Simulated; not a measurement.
# Al9N8, r2SCAN: a self-consistent calculation at fixed positions

Program: an electronic-structure code (development build), plane waves with its own PAW datasets. The cell is a slab in vacuum. It was generated, and needn't be a real material.

## Input

Lengths are in Å, energies in eV and positions fractional. Keys for the starting density, mixing and convergence are left out.

```yaml
crystal:
  lattice:
    - [9.44124427, 0.0, 0.0]
    - [-4.72062213, 8.17635738, 0.0]
    - [0.0, 0.0, 12.0]
  atoms:
    - { symbol: Al, position: [0.0, 0.0, 0.5], spin: 0.3333 }
    - { symbol: Al, position: [0.0, 0.333333333, 0.5] }
    - { symbol: Al, position: [0.0, 0.666666667, 0.5] }
    - { symbol: Al, position: [0.333333333, 0.0, 0.5] }
    - { symbol: Al, position: [0.333333333, 0.333333333, 0.5] }
    - { symbol: Al, position: [0.333333333, 0.666666667, 0.5] }
    - { symbol: Al, position: [0.666666667, 0.0, 0.5], spin: 0.3333 }
    - { symbol: Al, position: [0.666666667, 0.333333333, 0.5] }
    - { symbol: Al, position: [0.666666667, 0.666666667, 0.5], spin: 0.3333 }
    - { symbol: "N", position: [0.111111111, 0.222222222, 0.5] }
    - { symbol: "N", position: [0.111111111, 0.555555556, 0.5] }
    - { symbol: "N", position: [0.111111111, 0.888888889, 0.5] }
    - { symbol: "N", position: [0.444444444, 0.222222222, 0.5] }
    - { symbol: "N", position: [0.444444444, 0.555555556, 0.5] }
    - { symbol: "N", position: [0.444444444, 0.888888889, 0.5] }
    - { symbol: "N", position: [0.777777778, 0.222222222, 0.5] }
    - { symbol: "N", position: [0.777777778, 0.555555556, 0.5] }
kpoints:
  mp_grid: { grid: [3, 3, 1], shift: [0.0, 0.0, 0.0] }
magnetization:
  spin_polarized: true
scf:
  occupations: { method: fermi_dirac }
hamiltonian:
  pseudopotentials: { kind: paw }
  xc: r2scan
basis:
  ecutwfc: 500
total_charge: 2
```

## Result

- Free energy: -7950.1049 eV per cell, -467.6532 eV per atom (its zero depends on the PAW datasets)
- Energy extrapolated to zero smearing: -7950.0056 eV per cell
- Valence electrons: 65
- k-points at the start of the run: 3
- Spin: collinear
- Total spin moment of the cell: about 0.9 μB

Electrons near each atom are the smooth valence density's integral over a sphere (radii in Å: Al 1.40, N 1.02). The spheres may overlap, only waves up to 11 Å⁻¹ are summed, and the values aren't ionic charges. The spin moments are the program's own, from other spheres that don't overlap.

| Atom | Electrons | Spin moment, μB |
|---|---|---|
| Al 1 | 2.63 | 0.00 |
| Al 2 | 3.23 | 0.00 |
| Al 3 | 3.23 | 0.00 |
| Al 4 | 3.21 | 0.00 |
| Al 5 | 3.21 | 0.00 |
| Al 6 | 3.23 | 0.00 |
| Al 7 | 2.63 | 0.00 |
| Al 8 | 3.21 | 0.00 |
| Al 9 | 2.63 | 0.00 |
| N 10 | 5.09 | 0.06 |
| N 11 | 5.09 | 0.13 |
| N 12 | 5.09 | 0.06 |
| N 13 | 5.09 | 0.13 |
| N 14 | 5.09 | 0.06 |
| N 15 | 5.09 | 0.06 |
| N 16 | 5.09 | 0.06 |
| N 17 | 5.09 | 0.06 |

Long-wave Fourier components of the smooth valence density, as its integral over the cell times exp(-iG·r), in electrons:

| h k l | d, Å | Re | Im |
|---|---|---|---|
| 0 0 1 | 12.000 | -62.1 | 0.00 |
| 1 0 0 | 8.176 | -0.86 | -4.89 |
| 0 1 0 | 8.176 | -3.81 | -3.19 |
| 1 -1 0 | 8.176 | -3.81 | -3.19 |
| 1 0 1 | 6.757 | 0.84 | 4.77 |
| 1 0 -1 | 6.757 | 0.84 | 4.77 |
| 0 1 1 | 6.757 | 3.71 | 3.11 |
| 0 1 -1 | 6.757 | 3.71 | 3.11 |
| 1 -1 1 | 6.757 | 3.71 | 3.11 |
| 1 -1 -1 | 6.757 | 3.71 | 3.11 |
| 0 0 2 | 6.000 | 54.4 | 0.00 |
| 0 1 2 | 4.837 | -3.43 | -2.88 |
| 0 1 -2 | 4.837 | -3.43 | -2.88 |
| 1 0 2 | 4.837 | -0.78 | -4.41 |

This state isn't known to be the ground state.
